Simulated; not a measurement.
# Be, PBEsol: a self-consistent calculation at fixed positions

Program: an electronic-structure code (development build), plane waves with its own PAW datasets. The cell is a known structure type with other elements put in, then strained and with its atoms displaced. It was generated, and needn't be a real material.

## Input

Lengths are in Å, energies in eV and positions fractional. Keys for the starting density, mixing and convergence are left out.

```yaml
crystal:
  lattice:
    - [0.025212, 1.689312, 1.706196]
    - [1.694464, 0.012094, 1.719314]
    - [1.674727, 1.682693, 0.031832]
  atoms:
    - { symbol: Be, position: [0.004279, 0.215529, 0.904825] }
kpoints:
  mp_grid: { grid: [9, 9, 9], shift: [0.0, 0.5, 0.0] }
magnetization:
  spin_polarized: false
scf:
  occupations: { method: fermi_dirac, width: 0.045 }
  lower_state_search: "off"
hamiltonian:
  pseudopotentials: { kind: paw }
  xc: pbesol
basis:
  ecutwfc: 420
```

## Result

- Free energy: -90.1630 eV per cell, -90.1630 eV per atom (its zero depends on the PAW datasets)
- Energy extrapolated to zero smearing: -90.1628 eV per cell
- Valence electrons: 2
- k-points at the start of the run: 365
- Spin: not polarised

Electrons near each atom are the smooth valence density's integral over a sphere (radii in Å: Be 1.31). The spheres may overlap, only waves up to 11 Å⁻¹ are summed, and the values aren't ionic charges.

| Atom | Electrons |
|---|---|
| Be 1 | 1.99 |

Long-wave Fourier components of the smooth valence density, as its integral over the cell times exp(-iG·r), in electrons:

| h k l | d, Å | Re | Im |
|---|---|---|---|
| 1 1 0 | 1.696 | -0.01 | 0.05 |
| 1 0 1 | 1.680 | -0.04 | -0.03 |
| 0 1 1 | 1.671 | -0.04 | 0.04 |
| 1 2 1 | 1.207 | 0.01 | 0.02 |
| 2 1 1 | 1.200 | -0.02 | 0.02 |
| 0 1 -1 | 1.187 | 0.01 | 0.03 |
| 1 1 2 | 1.187 | -0.03 | 0.01 |
| 1 -1 0 | 1.183 | -0.01 | -0.03 |
| 1 0 -1 | 1.175 | -0.02 | 0.02 |

This state isn't known to be the ground state.
